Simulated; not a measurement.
# C2Ta2In6, PBE: a self-consistent calculation at fixed positions

Program: an electronic-structure code (development build), plane waves with its own PAW datasets. The cell is a known structure type with other elements put in, at an estimated volume. It was generated, and needn't be a real material.

## Input

Lengths are in Å, energies in eV and positions fractional. Keys for the starting density, mixing and convergence are left out.

```yaml
crystal:
  lattice:
    - [3.2931, 5.703811, 0.0]
    - [-3.2931, 5.703811, 0.0]
    - [0.0, -3.802541, 5.871009]
  atoms:
    - { symbol: C, position: [0.2808, 0.2808, 0.8424] }
    - { symbol: C, position: [0.7808, 0.7808, 0.3424] }
    - { symbol: Ta, position: [0.0009, 0.0009, 0.0027] }
    - { symbol: Ta, position: [0.5009, 0.5009, 0.5027] }
    - { symbol: In, position: [0.11927, 0.3637, 0.2094] }
    - { symbol: In, position: [0.72643, 0.11927, 0.2094] }
    - { symbol: In, position: [0.3637, 0.72643, 0.2094] }
    - { symbol: In, position: [0.22643, 0.8637, 0.7094] }
    - { symbol: In, position: [0.8637, 0.61927, 0.7094] }
    - { symbol: In, position: [0.61927, 0.22643, 0.7094] }
kpoints:
  mp_grid: { grid: [4, 4, 3], shift: [0.5, 0.5, 0.0] }
magnetization:
  spin_polarized: false
scf:
  occupations: { method: fermi_dirac }
  lower_state_search: "off"
hamiltonian:
  pseudopotentials: { kind: paw }
  xc: pbe
basis:
  ecutwfc: 420
```

## Result

- Free energy: -53933.6388 eV per cell, -5393.3639 eV per atom (its zero depends on the PAW datasets)
- Energy extrapolated to zero smearing: -53933.5014 eV per cell
- Valence electrons: 112
- k-points at the start of the run: 16
- Spin: not polarised

Electrons near each atom are the smooth valence density's integral over a sphere (radii in Å: C 1.06, Ta 1.40, In 1.40). The spheres may overlap, only waves up to 11 Å⁻¹ are summed, and the values aren't ionic charges.

| Atom | Electrons |
|---|---|
| C 1 | 3.15 |
| C 2 | 3.15 |
| Ta 3 | 11.75 |
| Ta 4 | 11.75 |
| In 5 | 11.68 |
| In 6 | 11.68 |
| In 7 | 11.68 |
| In 8 | 11.68 |
| In 9 | 11.68 |
| In 10 | 11.68 |

Long-wave Fourier components of the smooth valence density, as its integral over the cell times exp(-iG·r), in electrons:

| h k l | d, Å | Re | Im |
|---|---|---|---|
| 0 1 -1 | 4.787 | 22.0 | -5.88 |
| 1 0 -1 | 4.787 | 22.0 | -5.88 |
| 1 1 0 | 4.787 | 22.0 | 5.88 |
| 0 1 1 | 3.486 | 11.6 | -4.79 |
| 1 0 1 | 3.486 | 11.6 | -4.79 |
| 1 1 -2 | 3.486 | 11.6 | 4.79 |
| 1 -1 0 | 3.293 | -3.10 | 0.00 |
| 1 2 -1 | 3.293 | -3.10 | 0.00 |
| 2 1 -1 | 3.293 | -3.10 | 0.00 |
| 0 0 2 | 2.936 | -27.7 | -18.0 |
| 1 2 0 | 2.872 | 33.3 | 8.74 |
| 1 2 -2 | 2.872 | -33.3 | 8.74 |
| 1 -1 1 | 2.872 | 33.3 | 8.74 |
| 1 -1 -1 | 2.872 | -33.3 | 8.74 |

This state isn't known to be the ground state.
